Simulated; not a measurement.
# Rh4P2, PBE: a self-consistent calculation at fixed positions

Program: an electronic-structure code (development build), plane waves with its own PAW datasets. The cell is strained, with displaced atoms. It was generated, and needn't be a real material.

## Input

Lengths are in Å, energies in eV and positions fractional. Keys for the starting density, mixing and convergence are left out.

```yaml
crystal:
  lattice:
    - [-2.811391, 5.57353, 2.781285]
    - [2.893988, 0.013585, 2.836713]
    - [2.845169, 2.772453, 0.062403]
  atoms:
    - { symbol: Rh, position: [0.139975, 0.417686, 0.242008] }
    - { symbol: Rh, position: [0.580963, 0.851708, 0.278455] }
    - { symbol: Rh, position: [0.359515, 0.127696, 0.807253] }
    - { symbol: Rh, position: [0.859157, 0.565778, 0.780906] }
    - { symbol: P, position: [0.040332, 0.050087, 0.996023] }
    - { symbol: P, position: [0.511448, 0.496471, 0.996065] }
kpoints:
  mp_grid: { grid: [3, 5, 6], shift: [0.0, 0.0, 0.0] }
magnetization:
  spin_polarized: false
scf:
  occupations: { method: fermi_dirac }
  lower_state_search: "off"
hamiltonian:
  pseudopotentials: { kind: paw }
  xc: pbe
basis:
  ecutwfc: 420
```

## Result

- Free energy: -27125.8768 eV per cell, -4520.9795 eV per atom (its zero depends on the PAW datasets)
- Energy extrapolated to zero smearing: -27125.8354 eV per cell
- Valence electrons: 78
- k-points at the start of the run: 46
- Spin: not polarised

Electrons near each atom are the smooth valence density's integral over a sphere (radii in Å: Rh 1.40, P 1.39). The spheres may overlap, only waves up to 11 Å⁻¹ are summed, and the values aren't ionic charges.

| Atom | Electrons |
|---|---|
| Rh 1 | 16.57 |
| Rh 2 | 16.56 |
| Rh 3 | 16.87 |
| Rh 4 | 16.40 |
| P 5 | 5.55 |
| P 6 | 5.53 |

Long-wave Fourier components of the smooth valence density, as the integral over the cell of the density times exp(-iG·r), in electrons:

| h k l | d, Å | Re | Im |
|---|---|---|---|
| 1 0 0 | 6.442 | -3.74 | -5.00 |
| 0 1 1 | 3.452 | 5.80 | -4.48 |
| 0 1 0 | 3.388 | -5.92 | -0.86 |
| 1 0 1 | 3.334 | -2.84 | -0.36 |
| 1 1 1 | 3.284 | 4.55 | -1.11 |
| 1 -1 0 | 3.262 | -1.18 | 0.17 |
| 2 0 0 | 3.221 | 3.01 | 0.23 |
| 0 0 1 | 3.188 | 8.60 | -0.65 |
| 1 -1 -1 | 2.848 | -36.1 | -8.46 |
| 1 1 0 | 2.790 | -34.7 | -6.91 |
| 2 0 1 | 2.776 | -36.3 | -1.61 |
| 2 -1 0 | 2.590 | 0.06 | -4.24 |
| 2 1 1 | 2.584 | 9.11 | -2.31 |
| 1 0 -1 | 2.540 | 3.71 | -4.82 |

This state isn't known to be the ground state.
